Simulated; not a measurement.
# BiNa2, PBE: a self-consistent calculation at fixed positions

Program: an electronic-structure code (development build), plane waves with its own PAW datasets. The cell is a known structure type with other elements put in, at an estimated volume. It was generated, and needn't be a real material.

## Input

Lengths are in Å, energies in eV and positions fractional. Keys for the starting density, mixing and convergence are left out.

```yaml
crystal:
  lattice:
    - [3.86894, 0.0, 0.0]
    - [-1.93447, 3.350602, 0.0]
    - [0.0, 0.0, 5.953616]
  atoms:
    - { symbol: Bi, position: [0.0, 0.0, 0.0] }
    - { symbol: Na, position: [0.33333, 0.66667, 0.25] }
    - { symbol: Na, position: [0.66667, 0.33333, 0.75] }
kpoints:
  mp_grid: { grid: [5, 5, 3], shift: [0.0, 0.0, 0.5] }
magnetization:
  spin_polarized: false
scf:
  occupations: { method: fermi_dirac }
  lower_state_search: "off"
hamiltonian:
  pseudopotentials: { kind: paw }
  xc: pbe
basis:
  ecutwfc: 420
```

## Result

- Free energy: -15368.0179 eV per cell, -5122.6726 eV per atom (its zero depends on the PAW datasets)
- Energy extrapolated to zero smearing: -15368.0068 eV per cell
- Valence electrons: 33
- k-points at the start of the run: 12
- Spin: not polarised

Electrons near each atom are the smooth valence density's integral over a sphere (radii in Å: Bi 1.40, Na 1.40). The spheres may overlap, only waves up to 11 Å⁻¹ are summed, and the values aren't ionic charges.

| Atom | Electrons |
|---|---|
| Bi 1 | 13.08 |
| Na 2 | 8.57 |
| Na 3 | 8.57 |

Long-wave Fourier components of the smooth valence density, as its integral over the cell times exp(-iG·r), in electrons:

| h k l | d, Å | Re | Im |
|---|---|---|---|
| 0 0 1 | 5.954 | 12.7 | 0.00 |
| 0 1 0 | 3.351 | 2.00 | 0.00 |
| 1 0 0 | 3.351 | 2.00 | 0.00 |
| 1 -1 0 | 3.351 | 2.00 | 0.00 |
| 0 0 2 | 2.977 | -5.58 | 0.00 |
| 0 1 1 | 2.920 | 18.9 | 0.00 |
| 0 1 -1 | 2.920 | -3.75 | 0.00 |
| 1 0 1 | 2.920 | -3.75 | 0.00 |
| 1 0 -1 | 2.920 | 18.9 | 0.00 |
| 1 -1 1 | 2.920 | 18.9 | 0.00 |
| 1 -1 -1 | 2.920 | -3.75 | 0.00 |
| 0 1 2 | 2.225 | 10.9 | 0.00 |
| 0 1 -2 | 2.225 | 10.9 | 0.00 |
| 1 0 2 | 2.225 | 10.9 | 0.00 |

This state isn't known to be the ground state.
